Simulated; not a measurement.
# W2Al2B2, PBEsol: a self-consistent calculation at fixed positions

Program: an electronic-structure code (development build), plane waves with its own PAW datasets. The cell is a slab in vacuum. It was generated, and needn't be a real material.

## Input

Lengths are in Å, energies in eV and positions fractional. Keys for the starting density, mixing and convergence are left out.

```yaml
crystal:
  lattice:
    - [3.164125, 0.0, 0.0]
    - [0.05368, 3.379165, 0.0]
    - [0.0, 0.0, 22.57926906]
  atoms:
    - { symbol: W, position: [0.772831, 0.659952, 0.62354849] }
    - { symbol: W, position: [0.323342, 0.625703, 0.50928758] }
    - { symbol: Al, position: [0.220134, 0.616181, 0.37645151] }
    - { symbol: Al, position: [0.768659, 0.162538, 0.44582374] }
    - { symbol: B, position: [0.281835, 0.173301, 0.57692503] }
    - { symbol: B, position: [0.772586, 0.121635, 0.53485744] }
kpoints:
  mp_grid: { grid: [6, 5, 1], shift: [0.5, 0.5, 0.0] }
magnetization:
  spin_polarized: false
scf:
  occupations: { method: fermi_dirac }
  lower_state_search: "off"
hamiltonian:
  pseudopotentials: { kind: paw }
  xc: pbesol
efield:
  axis: 3
  dipole_correction: true
basis:
  ecutwfc: 420
```

## Result

- Free energy: -21863.4336 eV per cell, -3643.9056 eV per atom (its zero depends on the PAW datasets)
- Energy extrapolated to zero smearing: -21863.3587 eV per cell
- Valence electrons: 40
- k-points at the start of the run: 15
- Spin: not polarised

Electrons near each atom are the smooth valence density's integral over a sphere (radii in Å: W 1.40, Al 1.40, B 1.15). The spheres may overlap, only waves up to 11 Å⁻¹ are summed, and the values aren't ionic charges.

| Atom | Electrons |
|---|---|
| W 1 | 12.07 |
| W 2 | 12.77 |
| Al 3 | 1.87 |
| Al 4 | 2.61 |
| B 5 | 3.09 |
| B 6 | 3.25 |

Long-wave Fourier components of the smooth valence density, as its integral over the cell times exp(-iG·r), in electrons:

| h k l | d, Å | Re | Im |
|---|---|---|---|
| 0 0 1 | 22.579 | -34.0 | 9.49 |
| 0 0 2 | 11.290 | 19.7 | -14.0 |
| 0 0 3 | 7.526 | -5.81 | 11.8 |
| 0 0 4 | 5.645 | -1.03 | -5.22 |
| 0 0 5 | 4.516 | -0.34 | -1.16 |
| 0 0 6 | 3.763 | 6.07 | 3.75 |
| 0 1 0 | 3.379 | -8.46 | 9.99 |
| 0 1 1 | 3.342 | 3.07 | -10.6 |
| 0 1 -1 | 3.342 | 11.2 | -5.56 |
| 0 1 2 | 3.237 | 1.56 | 7.20 |
| 0 1 -2 | 3.237 | -9.78 | 0.12 |
| 0 0 7 | 3.226 | -10.9 | -1.77 |
| 1 0 0 | 3.164 | -2.34 | 0.65 |
| 1 0 1 | 3.133 | -1.88 | 1.53 |

This state isn't known to be the ground state.
